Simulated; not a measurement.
# PdCoO2, a composed functional: a self-consistent calculation at fixed positions

Program: an electronic-structure code (development build), plane waves with its own PAW datasets. The cell is strained, with displaced atoms. It was generated, and needn't be a real material.

## Input

Lengths are in Å, energies in eV and positions fractional. Keys for the starting density, mixing and convergence are left out.

```yaml
crystal:
  lattice:
    - [1.374612, 2.389068, -0.033901]
    - [-1.402184, 2.404986, -0.01173]
    - [-0.037255, -1.653208, 5.781881]
  atoms:
    - { symbol: Pd, position: [0.018078, 0.982424, 0.981812] }
    - { symbol: Co, position: [0.507082, 0.46226, 0.507125] }
    - { symbol: O, position: [0.214539, 0.017595, 0.341353] }
    - { symbol: O, position: [0.930441, 0.877253, 0.694492] }
kpoints:
  mp_grid: { grid: [7, 7, 3], shift: [0.5, 0.0, 0.0] }
magnetization:
  spin_polarized: false
scf:
  occupations: { method: fermi_dirac }
  lower_state_search: "off"
hamiltonian:
  pseudopotentials: { kind: paw }
  xc: { exchange: r2scan, correlation: pbe }
basis:
  ecutwfc: 500
```

## Result

- Free energy: -13251.0001 eV per cell, -3312.7500 eV per atom (its zero depends on the PAW datasets)
- Energy extrapolated to zero smearing: -13250.9955 eV per cell
- Valence electrons: 47
- k-points at the start of the run: 74
- Spin: not polarised

Electrons near each atom are the smooth valence density's integral over a sphere (radii in Å: Pd 1.40, Co 1.39, O 0.95). The spheres may overlap, only waves up to 11 Å⁻¹ are summed, and the values aren't ionic charges.

| Atom | Electrons |
|---|---|
| Pd 1 | 18.21 |
| Co 2 | 18.30 |
| O 3 | 5.86 |
| O 4 | 6.06 |

Long-wave Fourier components of the smooth valence density, as its integral over the cell times exp(-iG·r), in electrons:

| h k l | d, Å | Re | Im |
|---|---|---|---|
| 0 0 1 | 5.765 | -4.58 | 3.01 |
| 0 0 2 | 2.883 | 18.2 | 2.65 |
| 0 1 0 | 2.393 | 4.95 | 0.64 |
| 1 1 -1 | 2.380 | 4.22 | -3.73 |
| 1 0 0 | 2.360 | 2.36 | -2.58 |
| 0 1 -1 | 2.323 | 19.2 | 2.89 |
| 1 0 -1 | 2.318 | 22.3 | -3.04 |
| 1 1 0 | 2.298 | 21.0 | 1.81 |
| 1 1 -2 | 2.113 | 11.5 | 0.35 |
| 0 1 1 | 2.112 | 12.7 | 2.62 |
| 1 0 1 | 2.071 | 12.4 | 2.50 |
| 1 0 -2 | 1.988 | -8.46 | -1.56 |
| 0 1 -2 | 1.976 | -6.21 | -6.71 |
| 1 1 1 | 1.952 | -7.72 | 0.78 |

This state isn't known to be the ground state.
